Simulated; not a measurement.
# Ni4GaZn, HSE06: a self-consistent calculation at fixed positions

Program: an electronic-structure code (development build), plane waves with its own PAW datasets. The cell is a known structure type with other elements put in, at an estimated volume. It was generated, and needn't be a real material.

## Input

Lengths are in Å, energies in eV and positions fractional. Keys for the starting density, mixing and convergence are left out.

```yaml
crystal:
  lattice:
    - [0.0, 3.38482054, 3.38482054]
    - [3.38482054, 0.0, 3.38482054]
    - [3.38482054, 3.38482054, 0.0]
  atoms:
    - { symbol: Ni, position: [0.625, 0.625, 0.625], spin: 2.0 }
    - { symbol: Ni, position: [0.125, 0.625, 0.625], spin: 2.0 }
    - { symbol: Ni, position: [0.625, 0.625, 0.125], spin: 2.0 }
    - { symbol: Ni, position: [0.625, 0.125, 0.625], spin: 2.0 }
    - { symbol: Ga, position: [0.0, 0.0, 0.0] }
    - { symbol: Zn, position: [0.25, 0.25, 0.25] }
kpoints:
  mp_grid: { grid: [5, 5, 5], shift: [0, 0, 0] }
magnetization:
  spin_polarized: true
scf:
  occupations: { method: gaussian, width: 0.033 }
hamiltonian:
  pseudopotentials: { kind: paw }
  xc: hse06
basis:
  ecutwfc: 420
```

## Result

- Free energy: -30453.6717 eV per cell, -5075.6119 eV per atom (its zero depends on the PAW datasets)
- Energy extrapolated to zero smearing: -30453.6712 eV per cell
- Valence electrons: 97
- k-points at the start of the run: 10
- Spin: collinear
- Total spin moment of the cell: about 3.1 μB

Electrons near each atom are the smooth valence density's integral over a sphere (radii in Å: Ni 1.38, Ga 1.40, Zn 1.40). The spheres may overlap, only waves up to 11 Å⁻¹ are summed, and the values aren't ionic charges. The spin moments are the program's own, from other spheres that don't overlap.

| Atom | Electrons | Spin moment, μB |
|---|---|---|
| Ni 1 | 17.95 | 0.84 |
| Ni 2 | 17.95 | 0.84 |
| Ni 3 | 17.95 | 0.84 |
| Ni 4 | 17.95 | 0.84 |
| Ga 5 | 11.97 | 0.00 |
| Zn 6 | 11.24 | 0.00 |

Long-wave Fourier components of the smooth valence density, as its integral over the cell times exp(-iG·r), in electrons:

| h k l | d, Å | Re | Im |
|---|---|---|---|
| 0 0 1 | 3.909 | -11.2 | 11.9 |
| 0 1 0 | 3.909 | -11.2 | 11.9 |
| 1 0 0 | 3.909 | -11.2 | 11.9 |
| 1 1 1 | 3.909 | -11.2 | -11.9 |
| 0 1 1 | 3.385 | 0.65 | 0.00 |
| 1 0 1 | 3.385 | 0.65 | 0.00 |
| 1 1 0 | 3.385 | 0.65 | 0.00 |
| 0 1 -1 | 2.393 | 15.2 | 0.00 |
| 1 0 -1 | 2.393 | 15.2 | 0.00 |
| 1 1 2 | 2.393 | 15.2 | 0.00 |
| 1 2 1 | 2.393 | 15.2 | 0.00 |
| 1 -1 0 | 2.393 | 15.2 | 0.00 |
| 2 1 1 | 2.393 | 15.2 | 0.00 |
| 0 1 2 | 2.041 | 22.1 | 21.6 |

This state isn't known to be the ground state.
